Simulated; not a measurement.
# CuPt3, PBE: a self-consistent calculation at fixed positions

Program: an electronic-structure code (development build), plane waves with its own PAW datasets. The cell is a crystal's, with a point defect. It was generated, and needn't be a real material.

## Input

Lengths are in Å, energies in eV and positions fractional. Keys for the starting density, mixing and convergence are left out.

```yaml
crystal:
  lattice:
    - [3.728585, 0.055772, 0.034824]
    - [0.055772, 3.836182, 0.006623]
    - [0.034824, 0.006623, 3.7985]
  atoms:
    - { symbol: Cu, position: [0.463682, 0.517581, 0.008245] }
    - { symbol: Pt, position: [0.995751, 0.537765, 0.401742] }
    - { symbol: Pt, position: [0.483017, 0.949883, 0.433207] }
    - { symbol: Pt, position: [0.001499, 0.047493, 0.996114] }
kpoints:
  mp_grid: { grid: [5, 5, 5], shift: [0.0, 0.0, 0.5] }
magnetization:
  spin_polarized: false
scf:
  occupations: { method: fermi_dirac }
  lower_state_search: "off"
hamiltonian:
  pseudopotentials: { kind: paw }
  xc: pbe
basis:
  ecutwfc: 420
```

## Result

- Free energy: -44191.8109 eV per cell, -11047.9527 eV per atom (its zero depends on the PAW datasets)
- Energy extrapolated to zero smearing: -44191.7513 eV per cell
- Valence electrons: 73
- k-points at the start of the run: 63
- Spin: not polarised

Electrons near each atom are the smooth valence density's integral over a sphere (radii in Å: Cu 1.40, Pt 1.40). The spheres may overlap, only waves up to 11 Å⁻¹ are summed, and the values aren't ionic charges.

| Atom | Electrons |
|---|---|
| Cu 1 | 19.32 |
| Pt 2 | 17.56 |
| Pt 3 | 17.48 |
| Pt 4 | 17.43 |

Long-wave Fourier components of the smooth valence density, as its integral over the cell times exp(-iG·r), in electrons:

| h k l | d, Å | Re | Im |
|---|---|---|---|
| 0 1 0 | 3.835 | -3.70 | 5.04 |
| 0 0 1 | 3.798 | 6.48 | -13.3 |
| 1 0 0 | 3.727 | -2.56 | -4.74 |
| 1 1 0 | 2.713 | 4.58 | -3.30 |
| 0 1 1 | 2.703 | -2.42 | -3.32 |
| 0 1 -1 | 2.694 | -7.87 | -8.60 |
| 1 0 1 | 2.685 | -3.26 | -3.22 |
| 1 0 -1 | 2.636 | -2.48 | -1.74 |
| 1 -1 0 | 2.634 | 3.52 | 6.74 |
| 1 1 1 | 2.224 | 31.5 | 7.31 |
| 1 1 -1 | 2.192 | 31.3 | -5.77 |
| 1 -1 1 | 2.176 | 30.3 | 12.8 |
| 1 -1 -1 | 2.154 | 30.6 | -0.25 |
| 0 2 0 | 1.917 | 25.6 | -4.98 |

This state isn't known to be the ground state.
